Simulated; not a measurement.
# Mg4Tl4, r2SCAN: a self-consistent calculation at fixed positions

Program: an electronic-structure code (development build), plane waves with its own PAW datasets. The cell is strained, with displaced atoms. It was generated, and needn't be a real material.

## Input

Lengths are in Å, energies in eV and positions fractional. Keys for the starting density, mixing and convergence are left out.

```yaml
crystal:
  lattice:
    - [3.628178, 3.611406, -3.613201]
    - [-3.620894, 3.616702, 3.625781]
    - [3.63622, 0.009932, 3.631175]
  atoms:
    - { symbol: Mg, position: [0.000676, 0.000361, 0.97006] }
    - { symbol: Mg, position: [0.49694, 0.499193, 0.00378] }
    - { symbol: Mg, position: [0.76014, 0.262256, 0.492298] }
    - { symbol: Mg, position: [0.254928, 0.741097, 0.512236] }
    - { symbol: Tl, position: [0.240971, 0.243923, 0.480533] }
    - { symbol: Tl, position: [0.753546, 0.752254, 0.504381] }
    - { symbol: Tl, position: [0.509938, 0.011073, 0.019566] }
    - { symbol: Tl, position: [0.006702, 0.520968, 0.972513] }
kpoints:
  mp_grid: { grid: [3, 3, 4], shift: [0.5, 0.0, 0.0] }
magnetization:
  spin_polarized: false
scf:
  occupations: { method: fermi_dirac, width: 0.0113 }
  lower_state_search: "off"
hamiltonian:
  pseudopotentials: { kind: paw }
  xc: r2scan
basis:
  ecutwfc: 500
```

## Result

- Free energy: -53540.0537 eV per cell, -6692.5067 eV per atom (its zero depends on the PAW datasets)
- Energy extrapolated to zero smearing: -53540.0519 eV per cell
- Valence electrons: 92
- k-points at the start of the run: 19
- Spin: not polarised

Electrons near each atom are the smooth valence density's integral over a sphere (radii in Å: Mg 1.40, Tl 1.40). The spheres may overlap, only waves up to 11 Å⁻¹ are summed, and the values aren't ionic charges.

| Atom | Electrons |
|---|---|
| Mg 1 | 8.78 |
| Mg 2 | 8.76 |
| Mg 3 | 8.77 |
| Mg 4 | 8.78 |
| Tl 5 | 11.39 |
| Tl 6 | 11.39 |
| Tl 7 | 11.38 |
| Tl 8 | 11.40 |

Long-wave Fourier components of the smooth valence density, as its integral over the cell times exp(-iG·r), in electrons:

| h k l | d, Å | Re | Im |
|---|---|---|---|
| 0 1 0 | 5.909 | -0.54 | 0.62 |
| 1 0 0 | 5.903 | 1.16 | 0.01 |
| 0 0 1 | 5.139 | -0.27 | 1.19 |
| 1 -1 0 | 5.122 | 0.07 | -0.15 |
| 1 0 1 | 3.884 | -1.30 | 4.03 |
| 0 1 1 | 3.882 | -2.00 | -0.53 |
| 0 1 -1 | 3.873 | 3.13 | 1.34 |
| 1 0 -1 | 3.868 | -0.95 | -4.18 |
| 1 -1 1 | 3.630 | -2.59 | -1.51 |
| 1 -1 -1 | 3.625 | -2.76 | -1.19 |
| 1 1 0 | 3.614 | -2.58 | 1.31 |
| 1 -2 0 | 3.089 | 1.69 | 0.91 |
| 2 -1 0 | 3.086 | 1.23 | -1.04 |
| 1 1 1 | 2.962 | -0.03 | 5.05 |

This state isn't known to be the ground state.
